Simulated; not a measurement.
# Ni2Mn6N2, r2SCAN +U: a self-consistent calculation at fixed positions

Program: an electronic-structure code (development build), plane waves with its own PAW datasets. The cell matches entry 1009044 of the Crystallography Open Database, at 1.037 times its volume per atom.

## Input

Lengths are in Å, energies in eV and positions fractional. Keys for the starting density, mixing and convergence are left out.

```yaml
crystal:
  lattice:
    - [3.93352856, 0.0, 3.93352856]
    - [0.0, 3.93352856, 0.0]
    - [3.93352856, 0.0, -3.93352856]
  atoms:
    - { symbol: Ni, position: [0.0, 0.0, 0.0], spin: 2.0 }
    - { symbol: Ni, position: [0.5, 0.0, 0.5], spin: 2.0 }
    - { symbol: Mn, position: [0.25, 0.5, 0.75], spin: 4.5 }
    - { symbol: Mn, position: [0.75, 0.5, 0.25], spin: 4.5 }
    - { symbol: Mn, position: [0.0, 0.0, 0.5], spin: 4.5 }
    - { symbol: Mn, position: [0.5, 0.0, 0.0], spin: 4.5 }
    - { symbol: Mn, position: [0.25, 0.5, 0.25], spin: 4.5 }
    - { symbol: Mn, position: [0.75, 0.5, 0.75], spin: 4.5 }
    - { symbol: "N", position: [0.0, 0.5, 0.5] }
    - { symbol: "N", position: [0.5, 0.5, 0.0] }
kpoints:
  mp_grid: { grid: [3, 5, 3], shift: [0.0, 0.5, 0.0] }
magnetization:
  spin_polarized: true
scf:
  occupations: { method: fermi_dirac }
hamiltonian:
  pseudopotentials: { kind: paw }
  xc: r2scan
  hubbard:
    projectors: atomic
    sites:
      - { species: Mn, l: d, u: 5.02, j: 0.62 }
      - { species: Ni, l: d, u: 3.52, j: 0.6 }
total_charge: 1
basis:
  ecutwfc: 500
```

## Result

- Free energy: -35889.8933 eV per cell, -3588.9893 eV per atom (its zero depends on the PAW datasets)
- Energy extrapolated to zero smearing: -35889.8600 eV per cell
- Valence electrons: 135
- k-points at the start of the run: 23 (the crystal's symmetry wasn't imposed)
- Spin: collinear
- Total spin moment of the cell: about 9.6 μB

Electrons near each atom are the smooth valence density's integral over a sphere (radii in Å: Ni 1.38, Mn 1.40, N 1.02). The spheres may overlap, only waves up to 11 Å⁻¹ are summed, and the values aren't ionic charges. The spin moments are the program's own, from other spheres that don't overlap.

| Atom | Electrons | Spin moment, μB |
|---|---|---|
| Ni 1 | 17.45 | 0.77 |
| Ni 2 | 17.45 | 0.77 |
| Mn 3 | 14.58 | 3.65 |
| Mn 4 | 14.58 | 3.65 |
| Mn 5 | 14.59 | 3.64 |
| Mn 6 | 14.59 | 3.64 |
| Mn 7 | 14.61 | -3.63 |
| Mn 8 | 14.61 | -3.63 |
| N 9 | 5.26 | -0.08 |
| N 10 | 5.26 | -0.08 |

Long-wave Fourier components of the smooth valence density, as its integral over the cell times exp(-iG·r), in electrons:

| h k l | d, Å | Re | Im |
|---|---|---|---|
| 0 1 0 | 3.933 | -1.32 | 0.00 |
| 1 0 1 | 3.933 | -1.33 | 0.00 |
| 1 0 -1 | 3.933 | -1.23 | 0.00 |
| 0 0 2 | 2.781 | 13.0 | 0.00 |
| 1 1 1 | 2.781 | 13.0 | 0.00 |
| 1 1 -1 | 2.781 | 13.0 | 0.00 |
| 1 -1 1 | 2.781 | 13.0 | 0.00 |
| 1 -1 -1 | 2.781 | 13.0 | 0.00 |
| 2 0 0 | 2.781 | 13.0 | 0.00 |
| 0 1 2 | 2.271 | 68.5 | 0.00 |
| 0 1 -2 | 2.271 | 68.5 | 0.00 |
| 2 1 0 | 2.271 | 68.5 | 0.00 |
| 2 -1 0 | 2.271 | 68.5 | 0.00 |
| 0 2 0 | 1.967 | 69.3 | 0.00 |

This state isn't known to be the ground state.
